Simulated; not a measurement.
# GeBaCd2Se4, a composed functional: a self-consistent calculation at fixed positions

Program: an electronic-structure code (development build), plane waves with its own PAW datasets. The cell is a known structure type with other elements put in, then strained and with its atoms displaced. It was generated, and needn't be a real material.

## Input

Lengths are in Å, energies in eV and positions fractional. Keys for the starting density, mixing and convergence are left out.

```yaml
crystal:
  lattice:
    - [-3.349331, 3.615319, 4.166899]
    - [3.385183, -3.671706, 4.247183]
    - [3.634989, 3.949302, -4.216522]
  atoms:
    - { symbol: Ge, position: [0.49346, 0.481619, 0.996395] }
    - { symbol: Ba, position: [0.052748, 0.048067, 0.052741] }
    - { symbol: Cd, position: [0.700568, 0.197541, 0.490819] }
    - { symbol: Cd, position: [0.281191, 0.794669, 0.527648] }
    - { symbol: Se, position: [0.850151, 0.82551, 0.380117] }
    - { symbol: Se, position: [0.48312, 0.442658, 0.593045] }
    - { symbol: Se, position: [0.15322, 0.481581, 0.987826] }
    - { symbol: Se, position: [0.532592, 0.153885, 0.994835] }
kpoints:
  mp_grid: { grid: [2, 2, 2], shift: [0, 0, 0] }
magnetization:
  spin_polarized: false
scf:
  occupations: { method: fermi_dirac }
hamiltonian:
  pseudopotentials: { kind: paw }
  xc:
    exchange: pbe
    correlation: pbe
    exx: { coeff: 0.387, omega: 0.184 }
basis:
  ecutwfc: 420
```

## Result

The hybrid ran on the mesh above. Its free energy and density were then corrected to a 3×4×4 mesh, by adding the change that a PBE run showed between the two meshes.

- Free energy: -48663.5501 eV per cell, -6082.9438 eV per atom (its zero depends on the PAW datasets)
- Valence electrons: 128
- k-points at the start of the run: 8
- Spin: not polarised

Electrons near each atom are the smooth valence density's integral over a sphere (radii in Å: Ge 1.40, Ba 1.40, Cd 1.40, Se 1.40). The spheres may overlap, only waves up to 11 Å⁻¹ are summed, and the values aren't ionic charges.

| Atom | Electrons |
|---|---|
| Ge 1 | 13.34 |
| Ba 2 | 7.35 |
| Cd 3 | 18.77 |
| Cd 4 | 18.66 |
| Se 5 | 15.08 |
| Se 6 | 15.19 |
| Se 7 | 15.23 |
| Se 8 | 15.26 |

Long-wave Fourier components of the smooth valence density, as its integral over the cell times exp(-iG·r), in electrons:

| h k l | d, Å | Re | Im |
|---|---|---|---|
| 0 1 -1 | 5.657 | -23.4 | -7.29 |
| 1 0 0 | 5.580 | -26.0 | -2.10 |
| 0 1 0 | 5.408 | -7.93 | -8.82 |
| 1 0 -1 | 5.358 | -10.1 | -2.16 |
| 0 0 1 | 5.344 | -9.86 | -0.25 |
| 1 -1 0 | 4.947 | -5.18 | -5.12 |
| 1 1 -1 | 4.207 | -35.0 | -5.42 |
| 1 -1 1 | 3.773 | 11.7 | 0.86 |
| 1 -1 -1 | 3.502 | 11.0 | 11.5 |
| 1 1 -2 | 3.310 | 39.7 | 44.6 |
| 1 1 0 | 3.301 | 30.2 | 36.1 |
| 0 2 -1 | 3.230 | 40.5 | -27.5 |
| 0 1 -2 | 3.189 | 0.10 | -24.2 |
| 2 0 -1 | 3.180 | 31.6 | -29.7 |

This state isn't known to be the ground state.
